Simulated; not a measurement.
# F6K2Zr, PBE: a self-consistent calculation at fixed positions

Program: an electronic-structure code (development build), plane waves with its own PAW datasets. The cell is disordered. It was generated, and needn't be a real material.

## Input

Lengths are in Å, energies in eV and positions fractional. Keys for the starting density, mixing and convergence are left out.

```yaml
crystal:
  lattice:
    - [5.154766, -0.00053, -0.650724]
    - [0.139931, 6.163572, 0.1726]
    - [0.239413, -0.281409, 5.185121]
  atoms:
    - { symbol: F, position: [0.050616, 0.989427, 0.563881] }
    - { symbol: F, position: [0.466528, 0.864171, 0.857084] }
    - { symbol: F, position: [0.172217, 0.690321, 0.092204] }
    - { symbol: F, position: [0.698538, 0.752122, 0.622697] }
    - { symbol: F, position: [0.357854, 0.10768, 0.554015] }
    - { symbol: F, position: [0.793027, 0.89183, 0.352176] }
    - { symbol: K, position: [0.17344, 0.554982, 0.588143] }
    - { symbol: K, position: [0.107074, 0.129698, 0.070013] }
    - { symbol: Zr, position: [0.635346, 0.54151, 0.1245] }
kpoints:
  mp_grid: { grid: [4, 3, 4], shift: [0.5, 0.5, 0.5] }
magnetization:
  spin_polarized: false
scf:
  occupations: { method: fermi_dirac }
  lower_state_search: "off"
hamiltonian:
  pseudopotentials: { kind: paw }
  xc: pbe
basis:
  ecutwfc: 420
```

## Result

- Free energy: -12101.2034 eV per cell, -1344.5782 eV per atom (its zero depends on the PAW datasets)
- Energy extrapolated to zero smearing: -12101.0310 eV per cell
- Valence electrons: 72
- k-points at the start of the run: 24
- Spin: not polarised

Electrons near each atom are the smooth valence density's integral over a sphere (radii in Å: F 0.96, K 1.40, Zr 1.40). The spheres may overlap, only waves up to 11 Å⁻¹ are summed, and the values aren't ionic charges.

| Atom | Electrons |
|---|---|
| F 1 | 6.56 |
| F 2 | 6.59 |
| F 3 | 6.61 |
| F 4 | 6.57 |
| F 5 | 6.55 |
| F 6 | 6.59 |
| K 7 | 7.86 |
| K 8 | 7.84 |
| Zr 9 | 9.58 |

Long-wave Fourier components of the smooth valence density, as its integral over the cell times exp(-iG·r), in electrons:

| h k l | d, Å | Re | Im |
|---|---|---|---|
| 0 1 0 | 6.165 | 8.17 | 18.1 |
| 0 0 1 | 5.181 | -4.52 | 0.14 |
| 1 0 0 | 5.179 | 1.30 | -5.89 |
| 0 1 -1 | 4.013 | -6.47 | -4.90 |
| 1 1 0 | 3.999 | -4.42 | -6.54 |
| 1 -1 0 | 3.933 | 13.0 | 1.07 |
| 0 1 1 | 3.921 | -10.7 | 4.64 |
| 1 0 -1 | 3.816 | -10.0 | 3.38 |
| 1 0 1 | 3.526 | 1.86 | -6.64 |
| 1 1 -1 | 3.289 | 6.43 | -4.12 |
| 1 -1 -1 | 3.202 | -4.15 | 7.17 |
| 0 2 0 | 3.082 | 6.29 | -9.19 |
| 1 -1 1 | 3.067 | -9.92 | -5.28 |
| 1 1 1 | 3.055 | 13.1 | -19.7 |

This state isn't known to be the ground state.
